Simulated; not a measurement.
# Tl2Se4In2, a composed functional: a self-consistent calculation at fixed positions

Program: an electronic-structure code (development build), plane waves with its own PAW datasets. The cell is a known structure type with other elements put in, then strained and with its atoms displaced. It was generated, and needn't be a real material.

## Input

Lengths are in Å, energies in eV and positions fractional. Keys for the starting density, mixing and convergence are left out.

```yaml
crystal:
  lattice:
    - [0.002156, 0.001655, 6.496478]
    - [4.178514, -4.177544, 3.248561]
    - [4.177804, 4.17899, -3.24579]
  atoms:
    - { symbol: Tl, position: [0.244065, 0.007235, 0.993659] }
    - { symbol: Tl, position: [0.73981, 0.009675, 0.002539] }
    - { symbol: Se, position: [0.683069, 0.481918, 0.828205] }
    - { symbol: Se, position: [0.177242, 0.14835, 0.492636] }
    - { symbol: Se, position: [0.32973, 0.485956, 0.160824] }
    - { symbol: Se, position: [0.825798, 0.830069, 0.519188] }
    - { symbol: In, position: [0.74514, 0.511289, 0.497867] }
    - { symbol: In, position: [0.245704, 0.506293, 0.483302] }
kpoints:
  mp_grid: { grid: [2, 2, 2], shift: [0, 0, 0] }
magnetization:
  spin_polarized: false
scf:
  occupations: { method: fermi_dirac }
hamiltonian:
  pseudopotentials: { kind: paw }
  xc:
    exchange: pbe
    correlation: pbe
    exx: { coeff: 0.325, omega: 0.203 }
basis:
  ecutwfc: 420
```

## Result

The hybrid ran on the mesh above. Its free energy and density were then corrected to a 4×3×3 mesh, by adding the change that a PBE run showed between the two meshes.

- Free energy: -55991.5490 eV per cell, -6998.9436 eV per atom (its zero depends on the PAW datasets)
- Valence electrons: 116
- k-points at the start of the run: 8
- Spin: not polarised

Electrons near each atom are the smooth valence density's integral over a sphere (radii in Å: Tl 1.40, Se 1.40, In 1.40). The spheres may overlap, only waves up to 11 Å⁻¹ are summed, and the values aren't ionic charges.

| Atom | Electrons |
|---|---|
| Tl 1 | 11.13 |
| Tl 2 | 11.13 |
| Se 3 | 15.07 |
| Se 4 | 14.99 |
| Se 5 | 15.10 |
| Se 6 | 15.10 |
| In 7 | 11.59 |
| In 8 | 11.52 |

Long-wave Fourier components of the smooth valence density, as the integral over the cell of the density times exp(-iG·r), in electrons:

| h k l | d, Å | Re | Im |
|---|---|---|---|
| 0 0 1 | 5.910 | -14.6 | 0.54 |
| 0 1 0 | 5.908 | -13.5 | -1.80 |
| 1 0 0 | 5.131 | -0.15 | 0.36 |
| 1 1 0 | 5.130 | -1.87 | -0.07 |
| 1 1 -1 | 5.128 | -0.37 | 1.21 |
| 1 0 -1 | 5.127 | 5.04 | -1.49 |
| 0 1 -1 | 4.179 | 11.5 | -5.37 |
| 0 1 1 | 4.178 | 8.58 | -2.83 |
| 2 1 -1 | 3.248 | 14.6 | 2.01 |
| 1 0 1 | 3.241 | -35.4 | 0.63 |
| 1 1 1 | 3.241 | 34.1 | 2.40 |
| 1 -1 0 | 3.240 | 32.5 | -3.19 |
| 1 2 0 | 3.240 | -32.8 | -4.68 |
| 1 2 -1 | 3.239 | 34.5 | 5.27 |

This state isn't known to be the ground state.
